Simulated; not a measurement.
# B4La2Ni5, PBE: a self-consistent calculation at fixed positions

Program: an electronic-structure code (development build), plane waves with its own PAW datasets. The cell is strained, with displaced atoms. It was generated, and needn't be a real material.

## Input

Lengths are in Å, energies in eV and positions fractional. Keys for the starting density, mixing and convergence are left out.

```yaml
crystal:
  lattice:
    - [-0.054924, 5.043837, 0.015254]
    - [4.893786, -2.574021, 0.124802]
    - [0.796244, 2.495087, -5.677354]
  atoms:
    - { symbol: B, position: [0.377647, 0.582019, 0.835179] }
    - { symbol: B, position: [0.587697, 0.339544, 0.150608] }
    - { symbol: La, position: [0.103852, 0.817773, 0.648326] }
    - { symbol: La, position: [0.871495, 0.175373, 0.379196] }
    - { symbol: Ni, position: [0.447958, 0.286166, 0.904673] }
    - { symbol: Ni, position: [0.06381, 0.699782, 0.117562] }
    - { symbol: Ni, position: [0.561328, 0.724859, 0.141408] }
    - { symbol: Ni, position: [0.948741, 0.281352, 0.858652] }
    - { symbol: Ni, position: [0.497063, 0.46463, 0.461281] }
    - { symbol: B, position: [0.466628, 0.07514, 0.132854] }
    - { symbol: B, position: [0.533453, 0.902819, 0.853685] }
kpoints:
  mp_grid: { grid: [5, 4, 3], shift: [0.0, 0.5, 0.0] }
magnetization:
  spin_polarized: false
scf:
  occupations: { method: fermi_dirac }
  lower_state_search: "off"
hamiltonian:
  pseudopotentials: { kind: paw }
  xc: pbe
basis:
  ecutwfc: 420
```

## Result

- Free energy: -42324.3436 eV per cell, -3847.6676 eV per atom (its zero depends on the PAW datasets)
- Energy extrapolated to zero smearing: -42324.2580 eV per cell
- Valence electrons: 124
- k-points at the start of the run: 30
- Spin: not polarised

Electrons near each atom are the smooth valence density's integral over a sphere (radii in Å: B 1.15, La 1.40, Ni 1.38). The spheres may overlap, only waves up to 11 Å⁻¹ are summed, and the values aren't ionic charges.

| Atom | Electrons |
|---|---|
| B 1 | 3.31 |
| B 2 | 3.87 |
| La 3 | 8.33 |
| La 4 | 8.34 |
| Ni 5 | 18.33 |
| Ni 6 | 18.04 |
| Ni 7 | 17.92 |
| Ni 8 | 18.16 |
| Ni 9 | 17.86 |
| B 10 | 3.72 |
| B 11 | 3.25 |

Long-wave Fourier components of the smooth valence density, as its integral over the cell times exp(-iG·r), in electrons:

| h k l | d, Å | Re | Im |
|---|---|---|---|
| 0 0 1 | 5.705 | 25.9 | -4.66 |
| 0 1 0 | 4.834 | -23.0 | -4.22 |
| 1 -1 0 | 4.283 | 7.53 | -1.37 |
| 1 0 1 | 4.201 | 10.3 | 6.83 |
| 1 -1 1 | 4.110 | -12.4 | -3.96 |
| 1 0 0 | 4.068 | -13.4 | -0.19 |
| 0 1 1 | 3.920 | 30.7 | 5.78 |
| 0 1 -1 | 3.493 | -26.4 | -1.85 |
| 1 -1 -1 | 2.998 | -13.7 | 2.98 |
| 1 0 2 | 2.957 | -19.2 | -9.01 |
| 0 0 2 | 2.853 | 9.70 | 5.33 |
| 1 -1 2 | 2.825 | 4.38 | -3.08 |
| 1 0 -1 | 2.822 | 1.63 | -9.88 |
| 1 -2 0 | 2.730 | -15.0 | 8.09 |

This state isn't known to be the ground state.
